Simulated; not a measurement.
# P2ZrH2O6, r2SCAN: a self-consistent calculation at fixed positions

Program: an electronic-structure code (development build), plane waves with its own PAW datasets. The cell is a known structure type with other elements put in, at an estimated volume, with no exact symmetry. It was generated, and needn't be a real material.

## Input

Lengths are in Å, energies in eV and positions fractional. Keys for the starting density, mixing and convergence are left out.

```yaml
crystal:
  lattice:
    - [5.17162897, 0.04898485, -0.01813343]
    - [-2.54339266, 4.48132866, 0.01811268]
    - [-0.01867289, 0.01075576, 5.23510832]
  atoms:
    - { symbol: P, position: [0.335857, 0.671701, 0.299099] }
    - { symbol: P, position: [0.65419, 0.330025, 0.70125] }
    - { symbol: Zr, position: [0.000387, 0.002289, 0.004228] }
    - { symbol: H, position: [0.33448, 0.669393, 0.549086] }
    - { symbol: H, position: [0.669368, 0.333503, 0.444763] }
    - { symbol: O, position: [0.182675, 0.819055, 0.219985] }
    - { symbol: O, position: [0.179651, 0.360216, 0.210941] }
    - { symbol: O, position: [0.636116, 0.823227, 0.212673] }
    - { symbol: O, position: [0.825327, 0.188198, 0.783285] }
    - { symbol: O, position: [0.814618, 0.634118, 0.785247] }
    - { symbol: O, position: [0.357177, 0.181791, 0.78616] }
kpoints:
  mp_grid: { grid: [4, 4, 4], shift: [0.0, 0.0, 0.0] }
magnetization:
  spin_polarized: false
scf:
  occupations: { method: fermi_dirac }
  lower_state_search: "off"
hamiltonian:
  pseudopotentials: { kind: paw }
  xc: r2scan
basis:
  ecutwfc: 500
```

## Result

- Free energy: -9164.1093 eV per cell, -833.1008 eV per atom (its zero depends on the PAW datasets)
- Energy extrapolated to zero smearing: -9164.1093 eV per cell
- Valence electrons: 60
- k-points at the start of the run: 36
- Spin: not polarised

Electrons near each atom are the smooth valence density's integral over a sphere (radii in Å: P 1.39, Zr 1.40, H 0.66, O 0.95). The spheres may overlap, only waves up to 11 Å⁻¹ are summed, and the values aren't ionic charges.

| Atom | Electrons |
|---|---|
| P 1 | 10.52 |
| P 2 | 10.45 |
| Zr 3 | 10.89 |
| H 4 | 0.88 |
| H 5 | 0.85 |
| O 6 | 6.19 |
| O 7 | 6.09 |
| O 8 | 6.13 |
| O 9 | 6.11 |
| O 10 | 6.11 |
| O 11 | 6.15 |

Long-wave Fourier components of the smooth valence density, as the integral over the cell of the density times exp(-iG·r), in electrons:

| h k l | d, Å | Re | Im |
|---|---|---|---|
| 0 0 1 | 5.235 | 12.5 | -0.23 |
| 1 0 0 | 4.522 | 6.51 | -0.26 |
| 0 1 0 | 4.505 | 6.54 | -0.39 |
| 1 -1 0 | 4.449 | 6.58 | 0.20 |
| 1 0 -1 | 3.429 | 21.2 | 0.03 |
| 0 1 1 | 3.422 | 21.3 | -1.01 |
| 1 0 1 | 3.415 | -4.43 | -0.05 |
| 0 1 -1 | 3.408 | -4.88 | 0.35 |
| 1 -1 -1 | 3.404 | -4.28 | 0.01 |
| 1 -1 1 | 3.376 | 21.3 | 0.66 |
| 1 1 0 | 2.619 | 0.75 | -0.79 |
| 0 0 2 | 2.618 | -18.0 | -0.29 |
| 2 -1 0 | 2.585 | 0.62 | 0.10 |
| 1 -2 0 | 2.576 | 0.73 | 0.67 |

This state isn't known to be the ground state.
